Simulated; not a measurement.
# BiRb2NaF6, a composed functional: a self-consistent calculation at fixed positions

Program: an electronic-structure code (development build), plane waves with its own PAW datasets. The cell is strained, with displaced atoms. It was generated, and needn't be a real material.

## Input

Lengths are in Å, energies in eV and positions fractional. Keys for the starting density, mixing and convergence are left out.

```yaml
crystal:
  lattice:
    - [-0.001158, 4.593375, 4.533558]
    - [4.418798, 0.004691, 4.52771]
    - [4.488132, 4.656861, -0.064643]
  atoms:
    - { symbol: Bi, position: [0.003071, 0.002219, 0.012698] }
    - { symbol: Rb, position: [0.254726, 0.247578, 0.252889] }
    - { symbol: Rb, position: [0.74018, 0.745907, 0.752065] }
    - { symbol: Na, position: [0.492721, 0.489394, 0.503497] }
    - { symbol: F, position: [0.760069, 0.247531, 0.219247] }
    - { symbol: F, position: [0.245063, 0.744245, 0.243625] }
    - { symbol: F, position: [0.254908, 0.757596, 0.761227] }
    - { symbol: F, position: [0.769678, 0.226425, 0.752206] }
    - { symbol: F, position: [0.229594, 0.229722, 0.774699] }
    - { symbol: F, position: [0.768153, 0.758105, 0.238209] }
kpoints:
  mp_grid: { grid: [4, 4, 4], shift: [0.0, 0.0, 0.0] }
magnetization:
  spin_polarized: false
scf:
  occupations: { method: fermi_dirac }
  lower_state_search: "off"
hamiltonian:
  pseudopotentials: { kind: paw }
  xc: { exchange: r2scan, correlation: pbe }
basis:
  ecutwfc: 500
```

## Result

- Free energy: -25321.8798 eV per cell, -2532.1880 eV per atom (its zero depends on the PAW datasets)
- Energy extrapolated to zero smearing: -25321.8798 eV per cell
- Valence electrons: 84
- k-points at the start of the run: 36
- Spin: not polarised

Electrons near each atom are the smooth valence density's integral over a sphere (radii in Å: Bi 1.40, Rb 1.40, Na 1.40, F 0.96). The spheres may overlap, only waves up to 11 Å⁻¹ are summed, and the values aren't ionic charges.

| Atom | Electrons |
|---|---|
| Bi 1 | 12.92 |
| Rb 2 | 7.45 |
| Rb 3 | 7.45 |
| Na 4 | 8.28 |
| F 5 | 6.81 |
| F 6 | 6.76 |
| F 7 | 6.75 |
| F 8 | 6.73 |
| F 9 | 6.78 |
| F 10 | 6.75 |

Long-wave Fourier components of the smooth valence density, as its integral over the cell times exp(-iG·r), in electrons:

| h k l | d, Å | Re | Im |
|---|---|---|---|
| 0 0 1 | 5.324 | 7.26 | -0.64 |
| 1 0 0 | 5.227 | 5.87 | -0.63 |
| 1 1 1 | 5.224 | 8.16 | -1.80 |
| 0 1 0 | 5.215 | 5.90 | -0.48 |
| 1 0 1 | 4.622 | 19.0 | -0.71 |
| 1 1 0 | 4.562 | 19.3 | -0.74 |
| 0 1 1 | 4.453 | 19.1 | 0.06 |
| 0 1 -1 | 3.268 | 13.2 | -1.20 |
| 1 1 2 | 3.231 | 13.2 | -3.00 |
| 2 1 1 | 3.227 | 12.9 | -0.68 |
| 1 0 -1 | 3.212 | 13.2 | 1.27 |
| 1 -1 0 | 3.183 | 12.8 | 1.33 |
| 1 2 1 | 3.162 | 12.7 | 1.87 |
| 1 0 2 | 2.800 | 3.50 | -1.19 |

This state isn't known to be the ground state.
